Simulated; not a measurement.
# BaF6Cr, r2SCAN +U: a self-consistent calculation at fixed positions

Program: an electronic-structure code (development build), plane waves with its own PAW datasets. The cell matches entry 1525278 of the Crystallography Open Database, at 0.996 times its volume per atom.

## Input

Lengths are in Å, energies in eV and positions fractional. Keys for the starting density, mixing and convergence are left out.

```yaml
crystal:
  lattice:
    - [3.65956174, 2.11284757, 2.37611828]
    - [-3.65956174, 2.11284757, 2.37611828]
    - [0.0, -4.22569514, 2.37611828]
  atoms:
    - { symbol: Ba, position: [0.5, 0.5, 0.5] }
    - { symbol: F, position: [0.26, 0.897, 0.26] }
    - { symbol: F, position: [0.26, 0.26, 0.897] }
    - { symbol: F, position: [0.897, 0.26, 0.26] }
    - { symbol: F, position: [0.74, 0.103, 0.74] }
    - { symbol: F, position: [0.103, 0.74, 0.74] }
    - { symbol: F, position: [0.74, 0.74, 0.103] }
    - { symbol: Cr, position: [0.0, 0.0, 0.0] }
kpoints:
  mp_grid: { grid: [4, 4, 4], shift: [0.5, 0.5, 0.5] }
magnetization:
  spin_polarized: true
scf:
  occupations: { method: fermi_dirac }
hamiltonian:
  pseudopotentials: { kind: paw }
  xc: r2scan
  hubbard:
    projectors: all-electron-ortho-atomic
    sites: [{ species: Cr, l: d, u_eff: 1.28 }]
basis:
  ecutwfc: 500
```

## Result

- Free energy: -14214.2497 eV per cell, -1776.7812 eV per atom (its zero depends on the PAW datasets)
- Energy extrapolated to zero smearing: -14214.2483 eV per cell
- Valence electrons: 66
- k-points at the start of the run: 32 (the crystal's symmetry wasn't imposed)
- Spin: collinear
- Total spin moment of the cell: about 2.0 μB

Electrons near each atom are the smooth valence density's integral over a sphere (radii in Å: Ba 1.40, F 0.96, Cr 1.40). The spheres may overlap, only waves up to 11 Å⁻¹ are summed, and the values aren't ionic charges. The spin moments are the program's own, from other spheres that don't overlap.

| Atom | Electrons | Spin moment, μB |
|---|---|---|
| Ba 1 | 7.30 | 0.00 |
| F 2 | 6.75 | 0.00 |
| F 3 | 6.75 | 0.00 |
| F 4 | 6.76 | 0.02 |
| F 5 | 6.75 | 0.00 |
| F 6 | 6.76 | 0.02 |
| F 7 | 6.75 | 0.00 |
| Cr 8 | 15.20 | 1.64 |

Eigenvalues of the Hubbard occupation matrices (spin up; spin down):

- Cr 8 3d: 0.28 0.33 0.34 0.96 0.97; 0.14 0.15 0.19 0.28 0.29

Long-wave Fourier components of the smooth valence density, as its integral over the cell times exp(-iG·r), in electrons:

| h k l | d, Å | Re | Im |
|---|---|---|---|
| 0 1 0 | 4.737 | 13.8 | 0.00 |
| 1 0 0 | 4.737 | 13.8 | 0.00 |
| 0 0 1 | 4.737 | 13.8 | 0.00 |
| 1 -1 0 | 3.660 | 11.1 | 0.00 |
| 0 1 -1 | 3.660 | 11.1 | 0.00 |
| 1 0 -1 | 3.660 | 11.1 | 0.00 |
| 0 1 1 | 3.107 | 14.1 | 0.00 |
| 1 0 1 | 3.107 | 14.1 | 0.00 |
| 1 1 0 | 3.107 | 14.1 | 0.00 |
| 1 -1 1 | 2.896 | 15.1 | 0.00 |
| 1 -1 -1 | 2.896 | 15.1 | 0.00 |
| 1 1 -1 | 2.896 | 15.1 | 0.00 |
| 1 1 1 | 2.376 | -18.9 | 0.00 |
| 0 2 0 | 2.368 | -6.49 | 0.00 |

This state isn't known to be the ground state.
